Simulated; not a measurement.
# Sc2Te2, PBEsol: a self-consistent calculation at fixed positions

Program: an electronic-structure code (development build), plane waves with its own PAW datasets. The cell is a known structure type with other elements put in, at an estimated volume, with no exact symmetry. It was generated, and needn't be a real material.

## Input

Lengths are in Å, energies in eV and positions fractional. Keys for the starting density, mixing and convergence are left out.

```yaml
crystal:
  lattice:
    - [3.99075958, -0.01594891, 0.02197023]
    - [-2.00919212, 3.51555195, -0.00564542]
    - [0.03267167, 0.0091688, 5.98425539]
  atoms:
    - { symbol: Sc, position: [0.989941, 0.001381, 0.992707] }
    - { symbol: Sc, position: [0.951257, 0.981537, 0.501313] }
    - { symbol: Te, position: [0.301825, 0.641201, 0.245841] }
    - { symbol: Te, position: [0.64491, 0.330707, 0.746619] }
kpoints:
  mp_grid: { grid: [5, 5, 3], shift: [0.5, 0.0, 0.5] }
magnetization:
  spin_polarized: false
scf:
  occupations: { method: fermi_dirac }
  lower_state_search: "off"
hamiltonian:
  pseudopotentials: { kind: paw }
  xc: pbesol
basis:
  ecutwfc: 420
```

## Result

- Free energy: -18029.7083 eV per cell, -4507.4271 eV per atom (its zero depends on the PAW datasets)
- Energy extrapolated to zero smearing: -18029.6626 eV per cell
- Valence electrons: 54
- k-points at the start of the run: 38
- Spin: not polarised

Electrons near each atom are the smooth valence density's integral over a sphere (radii in Å: Sc 1.40, Te 1.40). The spheres may overlap, only waves up to 11 Å⁻¹ are summed, and the values aren't ionic charges.

| Atom | Electrons |
|---|---|
| Sc 1 | 9.95 |
| Sc 2 | 9.95 |
| Te 3 | 14.44 |
| Te 4 | 14.47 |

Long-wave Fourier components of the smooth valence density, as its integral over the cell times exp(-iG·r), in electrons:

| h k l | d, Å | Re | Im |
|---|---|---|---|
| 0 0 1 | 5.984 | 0.06 | 0.51 |
| 0 1 0 | 3.507 | 2.51 | -0.29 |
| 1 -1 0 | 3.481 | 4.44 | 1.11 |
| 1 0 0 | 3.457 | 4.13 | 0.95 |
| 0 1 1 | 3.030 | 15.6 | 1.30 |
| 0 1 -1 | 3.022 | -15.6 | -2.18 |
| 1 -1 1 | 3.019 | 16.7 | 1.31 |
| 1 0 1 | 3.008 | -16.1 | -4.35 |
| 1 -1 -1 | 2.998 | -16.5 | -2.03 |
| 0 0 2 | 2.992 | -6.29 | -0.42 |
| 1 0 -1 | 2.979 | 16.6 | 0.47 |
| 0 1 2 | 2.280 | 17.4 | 1.96 |
| 1 -1 2 | 2.278 | 16.0 | 2.45 |
| 1 0 2 | 2.275 | 15.7 | 3.48 |

This state isn't known to be the ground state.
